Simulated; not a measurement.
# YPb3, r2SCAN: a self-consistent calculation at fixed positions

Program: an electronic-structure code (development build), plane waves with its own PAW datasets. The cell is a known structure type with other elements put in, then strained and with its atoms displaced. It was generated, and needn't be a real material.

## Input

Lengths are in Å, energies in eV and positions fractional. Keys for the starting density, mixing and convergence are left out.

```yaml
crystal:
  lattice:
    - [4.86345, 0.024896, -0.008225]
    - [0.024896, 4.888323, 0.05809]
    - [-0.008225, 0.05809, 4.803502]
  atoms:
    - { symbol: "Y", position: [0.021827, 0.052331, 0.039501] }
    - { symbol: Pb, position: [0.943481, 0.460244, 0.536391] }
    - { symbol: Pb, position: [0.507286, 0.059987, 0.531958] }
    - { symbol: Pb, position: [0.499749, 0.494588, 0.01154] }
kpoints:
  mp_grid: { grid: [4, 4, 4], shift: [0.5, 0.0, 0.0] }
magnetization:
  spin_polarized: false
scf:
  occupations: { method: fermi_dirac }
  lower_state_search: "off"
hamiltonian:
  pseudopotentials: { kind: paw }
  xc: r2scan
basis:
  ecutwfc: 500
```

## Result

- Free energy: -39623.0985 eV per cell, -9905.7746 eV per atom (its zero depends on the PAW datasets)
- Energy extrapolated to zero smearing: -39623.0601 eV per cell
- Valence electrons: 53
- k-points at the start of the run: 32
- Spin: not polarised

Electrons near each atom are the smooth valence density's integral over a sphere (radii in Å: Y 1.40, Pb 1.40). The spheres may overlap, only waves up to 11 Å⁻¹ are summed, and the values aren't ionic charges.

| Atom | Electrons |
|---|---|
| Y 1 | 8.79 |
| Pb 2 | 12.16 |
| Pb 3 | 12.13 |
| Pb 4 | 12.10 |

Long-wave Fourier components of the smooth valence density, as its integral over the cell times exp(-iG·r), in electrons:

| h k l | d, Å | Re | Im |
|---|---|---|---|
| 0 1 0 | 4.887 | -3.76 | -9.55 |
| 1 0 0 | 4.863 | -3.65 | 3.11 |
| 0 0 1 | 4.802 | -2.68 | 1.86 |
| 0 1 1 | 3.467 | -2.22 | 1.88 |
| 1 1 0 | 3.465 | -1.10 | -3.83 |
| 1 -1 0 | 3.430 | -2.26 | -2.74 |
| 1 0 -1 | 3.423 | -1.36 | -3.37 |
| 1 0 1 | 3.411 | -3.24 | -4.75 |
| 0 1 -1 | 3.385 | -3.42 | 3.91 |
| 1 1 1 | 2.829 | 22.9 | -4.98 |
| 1 -1 -1 | 2.817 | 24.0 | 8.18 |
| 1 1 -1 | 2.791 | 22.9 | 3.28 |
| 1 -1 1 | 2.766 | 25.0 | -0.91 |
| 0 2 0 | 2.443 | 18.3 | -3.33 |

This state isn't known to be the ground state.
